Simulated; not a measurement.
# C4O4, PBE: a self-consistent calculation at fixed positions

Program: an electronic-structure code (development build), plane waves with its own PAW datasets. The cell is strained, with displaced atoms. It was generated, and needn't be a real material.

## Input

Lengths are in Å, energies in eV and positions fractional. Keys for the starting density, mixing and convergence are left out.

```yaml
crystal:
  lattice:
    - [5.62934353, 0.0284313, 0.06507891]
    - [0.0284313, 5.67689155, -0.00891928]
    - [0.06507891, -0.00891928, 5.77412683]
  atoms:
    - { symbol: C, position: [0.94911077, 0.95534168, 0.95271264] }
    - { symbol: C, position: [0.56976087, 0.0383028, 0.46774591] }
    - { symbol: C, position: [0.47614288, 0.5567175, 0.04504443] }
    - { symbol: C, position: [0.04310034, 0.47571921, 0.53059831] }
    - { symbol: O, position: [0.06097906, 0.07242696, 0.06649605] }
    - { symbol: O, position: [0.43189214, 0.91828137, 0.56201439] }
    - { symbol: O, position: [0.55702067, 0.4150687, 0.94735028] }
    - { symbol: O, position: [0.95126687, 0.57201655, 0.44964815] }
kpoints:
  mp_grid: { grid: [3, 3, 3], shift: [0.0, 0.0, 0.5] }
magnetization:
  spin_polarized: false
scf:
  occupations: { method: fermi_dirac, width: 0.0946 }
  lower_state_search: "off"
hamiltonian:
  pseudopotentials: { kind: paw }
  xc: pbe
basis:
  ecutwfc: 420
```

## Result

- Free energy: -3259.6688 eV per cell, -407.4586 eV per atom (its zero depends on the PAW datasets)
- Energy extrapolated to zero smearing: -3259.6688 eV per cell
- Valence electrons: 40
- k-points at the start of the run: 14
- Spin: not polarised

Electrons near each atom are the smooth valence density's integral over a sphere (radii in Å: C 1.06, O 0.95). The spheres may overlap, only waves up to 11 Å⁻¹ are summed, and the values aren't ionic charges.

| Atom | Electrons |
|---|---|
| C 1 | 4.70 |
| C 2 | 4.54 |
| C 3 | 5.09 |
| C 4 | 6.26 |
| O 5 | 5.97 |
| O 6 | 5.92 |
| O 7 | 6.11 |
| O 8 | 6.55 |

Long-wave Fourier components of the smooth valence density, as its integral over the cell times exp(-iG·r), in electrons:

| h k l | d, Å | Re | Im |
|---|---|---|---|
| 0 0 1 | 5.773 | -0.30 | -0.01 |
| 0 1 0 | 5.677 | 0.03 | 0.64 |
| 1 0 0 | 5.628 | 0.29 | 0.24 |
| 1 0 1 | 4.077 | -0.99 | -3.38 |
| 0 1 -1 | 4.054 | 0.76 | -6.03 |
| 0 1 1 | 4.041 | 0.21 | -5.57 |
| 1 1 0 | 4.017 | 0.39 | -2.98 |
| 1 0 -1 | 3.985 | -0.92 | 4.35 |
| 1 -1 0 | 3.977 | -0.57 | -3.09 |
| 1 1 1 | 3.319 | 21.8 | -0.29 |
| 1 -1 1 | 3.304 | 23.3 | -2.11 |
| 1 1 -1 | 3.276 | 22.4 | -0.79 |
| 1 -1 -1 | 3.247 | 22.3 | 0.63 |
| 0 0 2 | 2.886 | 19.8 | -0.96 |

This state isn't known to be the ground state.
